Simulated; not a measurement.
# K4P4Na2In2, BLYP: a self-consistent calculation at fixed positions

Program: an electronic-structure code (development build), plane waves with its own PAW datasets. The cell is a known structure type with other elements put in, at an estimated volume, with no exact symmetry. It was generated, and needn't be a real material.

## Input

Lengths are in Å, energies in eV and positions fractional. Keys for the starting density, mixing and convergence are left out.

```yaml
crystal:
  lattice:
    - [0.00148096, 0.00270431, 6.76742962]
    - [6.70111285, 0.01219113, 0.00148601]
    - [3.36347186, 7.63409766, -3.37993312]
  atoms:
    - { symbol: K, position: [0.8238, 0.42881, 0.641366] }
    - { symbol: K, position: [0.209225, 0.582444, 0.353421] }
    - { symbol: K, position: [0.671218, 0.048956, 0.356922] }
    - { symbol: K, position: [0.323207, 0.934938, 0.640423] }
    - { symbol: P, position: [0.589163, 0.652188, 0.182025] }
    - { symbol: P, position: [0.339504, 0.393784, 0.775057] }
    - { symbol: P, position: [0.899359, 0.815711, 0.816693] }
    - { symbol: P, position: [0.084036, 0.170227, 0.204569] }
    - { symbol: Na, position: [0.264904, 0.012084, 0.007521] }
    - { symbol: Na, position: [0.717803, 0.984723, 0.991254] }
    - { symbol: In, position: [0.748304, 0.50974, 0.011268] }
    - { symbol: In, position: [0.252203, 0.487191, 0.011711] }
kpoints:
  mp_grid: { grid: [3, 3, 3], shift: [0.0, 0.0, 0.5] }
magnetization:
  spin_polarized: false
scf:
  occupations: { method: fermi_dirac }
  lower_state_search: "off"
hamiltonian:
  pseudopotentials: { kind: paw }
  xc: blyp
basis:
  ecutwfc: 420
```

## Result

- Free energy: -23424.7319 eV per cell, -1952.0610 eV per atom (its zero depends on the PAW datasets)
- Energy extrapolated to zero smearing: -23424.7307 eV per cell
- Valence electrons: 100
- k-points at the start of the run: 14
- Spin: not polarised

Electrons near each atom are the smooth valence density's integral over a sphere (radii in Å: K 1.40, P 1.39, Na 1.40, In 1.40). The spheres may overlap, only waves up to 11 Å⁻¹ are summed, and the values aren't ionic charges.

| Atom | Electrons |
|---|---|
| K 1 | 7.83 |
| K 2 | 7.84 |
| K 3 | 7.83 |
| K 4 | 7.84 |
| P 5 | 4.44 |
| P 6 | 4.32 |
| P 7 | 4.37 |
| P 8 | 4.34 |
| Na 9 | 8.37 |
| Na 10 | 8.37 |
| In 11 | 11.45 |
| In 12 | 11.45 |

Long-wave Fourier components of the smooth valence density, as its integral over the cell times exp(-iG·r), in electrons:

| h k l | d, Å | Re | Im |
|---|---|---|---|
| 0 0 1 | 7.629 | 26.0 | -1.64 |
| 1 0 0 | 6.188 | -3.04 | -1.80 |
| 1 0 -1 | 6.184 | -0.80 | -0.91 |
| 0 1 1 | 6.144 | -6.83 | 0.67 |
| 0 1 0 | 6.127 | -7.24 | 2.11 |
| 1 1 0 | 4.763 | -5.78 | -0.70 |
| 1 -1 -1 | 4.761 | 0.45 | 0.55 |
| 1 0 1 | 4.067 | -1.57 | 2.25 |
| 1 0 -2 | 4.064 | -1.51 | 1.26 |
| 0 1 2 | 4.058 | -4.48 | 4.13 |
| 1 1 1 | 4.046 | 2.37 | -1.93 |
| 0 1 -1 | 4.044 | -4.41 | 0.41 |
| 1 -1 -2 | 4.043 | 11.2 | -2.73 |
| 1 -1 0 | 4.035 | -6.91 | 3.09 |

This state isn't known to be the ground state.
